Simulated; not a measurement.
# Bi2Fe2I2, PBE: a self-consistent calculation at fixed positions

Program: an electronic-structure code (development build), plane waves with its own PAW datasets. The cell is a known structure type with other elements put in, at an estimated volume. It was generated, and needn't be a real material.

## Input

Lengths are in Å, energies in eV and positions fractional. Keys for the starting density, mixing and convergence are left out.

```yaml
crystal:
  lattice:
    - [4.078378, 0.0, 0.0]
    - [0.0, 4.078378, 0.0]
    - [0.0, 0.0, 9.295855]
  atoms:
    - { symbol: Bi, position: [0.0, 0.5, 0.132] }
    - { symbol: Bi, position: [0.5, 0.0, 0.868] }
    - { symbol: Fe, position: [0.0, 0.0, 0.0] }
    - { symbol: Fe, position: [0.5, 0.5, 0.0] }
    - { symbol: I, position: [0.0, 0.5, 0.667] }
    - { symbol: I, position: [0.5, 0.0, 0.333] }
kpoints:
  mp_grid: { grid: [5, 5, 2], shift: [0.0, 0.0, 0.5] }
magnetization:
  spin_polarized: false
scf:
  occupations: { method: fermi_dirac }
  lower_state_search: "off"
hamiltonian:
  pseudopotentials: { kind: paw }
  xc: pbe
basis:
  ecutwfc: 420
```

## Result

- Free energy: -48774.1084 eV per cell, -8129.0181 eV per atom (its zero depends on the PAW datasets)
- Energy extrapolated to zero smearing: -48773.9515 eV per cell
- Valence electrons: 96
- k-points at the start of the run: 6
- Spin: not polarised

Electrons near each atom are the smooth valence density's integral over a sphere (radii in Å: Bi 1.40, Fe 1.40, I 1.40). The spheres may overlap, only waves up to 11 Å⁻¹ are summed, and the values aren't ionic charges.

| Atom | Electrons |
|---|---|
| Bi 1 | 13.25 |
| Bi 2 | 13.25 |
| Fe 3 | 16.31 |
| Fe 4 | 16.31 |
| I 5 | 15.03 |
| I 6 | 15.03 |

Long-wave Fourier components of the smooth valence density, as its integral over the cell times exp(-iG·r), in electrons:

| h k l | d, Å | Re | Im |
|---|---|---|---|
| 0 0 1 | 9.296 | 33.5 | 0.00 |
| 0 0 2 | 4.648 | 12.2 | 0.00 |
| 0 1 1 | 3.735 | 0.00 | -6.52 |
| 0 1 -1 | 3.735 | 0.00 | 6.52 |
| 1 0 1 | 3.735 | 0.00 | 6.52 |
| 1 0 -1 | 3.735 | 0.00 | -6.52 |
| 0 0 3 | 3.099 | 31.3 | 0.00 |
| 0 1 2 | 3.066 | 0.00 | 33.8 |
| 0 1 -2 | 3.066 | 0.00 | -33.8 |
| 1 0 2 | 3.066 | 0.00 | -33.8 |
| 1 0 -2 | 3.066 | 0.00 | 33.8 |
| 1 1 0 | 2.884 | -12.1 | 0.00 |
| 1 -1 0 | 2.884 | -12.1 | 0.00 |
| 1 1 1 | 2.754 | 21.4 | 0.00 |

This state isn't known to be the ground state.
